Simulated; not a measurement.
# Cr3Se4, LDA with spin-orbit coupling: a self-consistent calculation at fixed positions

Program: an electronic-structure code (development build), plane waves with its own PAW datasets. The cell matches entry 1008921 of the Crystallography Open Database, at 1.011 times its volume per atom.

## Input

Lengths are in Å, energies in eV and positions fractional. Keys for the starting density, mixing and convergence are left out.

```yaml
crystal:
  lattice:
    - [0.0, 3.61967, 0.0]
    - [6.321126, 0.0, 0.0]
    - [-2.968491, 1.809835, -5.882973]
  atoms:
    - { symbol: Cr, position: [0.5, 0.5, 0.0], spin: 3, spin_axis: [-0.4344, 0.26485, -0.8609] }
    - { symbol: Cr, position: [0.24, 0.782, 0.52], spin: -3, spin_axis: [-0.4344, 0.26485, -0.8609] }
    - { symbol: Cr, position: [0.76, 0.218, 0.48], spin: 3, spin_axis: [-0.4344, 0.26485, -0.8609] }
    - { symbol: Se, position: [0.866, 0.47, 0.268] }
    - { symbol: Se, position: [0.134, 0.53, 0.732] }
    - { symbol: Se, position: [0.379, 0.95, 0.242] }
    - { symbol: Se, position: [0.621, 0.05, 0.758] }
kpoints:
  mp_grid: { grid: [5, 3, 3], shift: [0.0, 0.5, 0.0] }
magnetization:
  noncollinear: true
  spin_orbit: true
scf:
  occupations: { method: fermi_dirac, width: 0.0107 }
hamiltonian:
  pseudopotentials: { kind: paw_fr }
  xc: lda
basis:
  ecutwfc: 420
```

## Result

- Free energy: -31505.3324 eV per cell, -4500.7618 eV per atom (its zero depends on the PAW datasets)
- Energy extrapolated to zero smearing: -31505.3319 eV per cell
- Valence electrons: 106
- k-points at the start of the run: 45
- Spin: spinor wavefunctions
- Total spin moment of the cell: about (6.3, -1.0, -0.1) μB

Electrons near each atom are the smooth valence density's integral over a sphere (radii in Å: Cr 1.40, Se 1.40). The spheres may overlap, only waves up to 11 Å⁻¹ are summed, and the values aren't ionic charges. The spin moments are the program's own, under a smooth weight round each atom that overlaps its neighbours', so an atom can show some of a neighbour's spin and they needn't add up to the total.

| Atom | Electrons | Spin moment (x, y, z), μB |
|---|---|---|
| Cr 1 | 13.27 | 2.75, -0.42, 0.01 |
| Cr 2 | 13.34 | 1.05, -2.35, -0.04 |
| Cr 3 | 13.34 | 1.80, 1.85, -0.03 |
| Se 4 | 15.10 | 0.00, 0.01, 0.00 |
| Se 5 | 15.10 | 0.00, -0.01, 0.00 |
| Se 6 | 15.12 | -0.01, 0.00, 0.00 |
| Se 7 | 15.12 | -0.01, 0.00, 0.00 |

Long-wave Fourier components of the smooth valence density, as its integral over the cell times exp(-iG·r), in electrons:

| h k l | d, Å | Re | Im |
|---|---|---|---|
| 0 0 1 | 5.883 | -13.9 | 0.00 |
| 0 1 0 | 5.643 | -8.15 | 0.00 |
| 0 1 -1 | 5.492 | -13.0 | 0.00 |
| 1 0 0 | 3.460 | -10.3 | 0.00 |
| 1 0 1 | 3.460 | -10.3 | 0.00 |
| 0 1 1 | 3.382 | -9.94 | 0.00 |
| 0 1 -2 | 3.284 | -12.2 | 0.00 |
| 0 2 -1 | 3.159 | 5.45 | 0.00 |
| 1 1 0 | 3.141 | 6.57 | 0.00 |
| 1 -1 1 | 3.141 | 6.57 | 0.00 |
| 0 0 2 | 2.942 | -15.2 | 0.00 |
| 0 2 0 | 2.822 | 28.8 | 0.00 |
| 1 1 1 | 2.789 | -43.4 | 0.00 |
| 1 -1 0 | 2.789 | -43.4 | 0.00 |

This state isn't known to be the ground state.
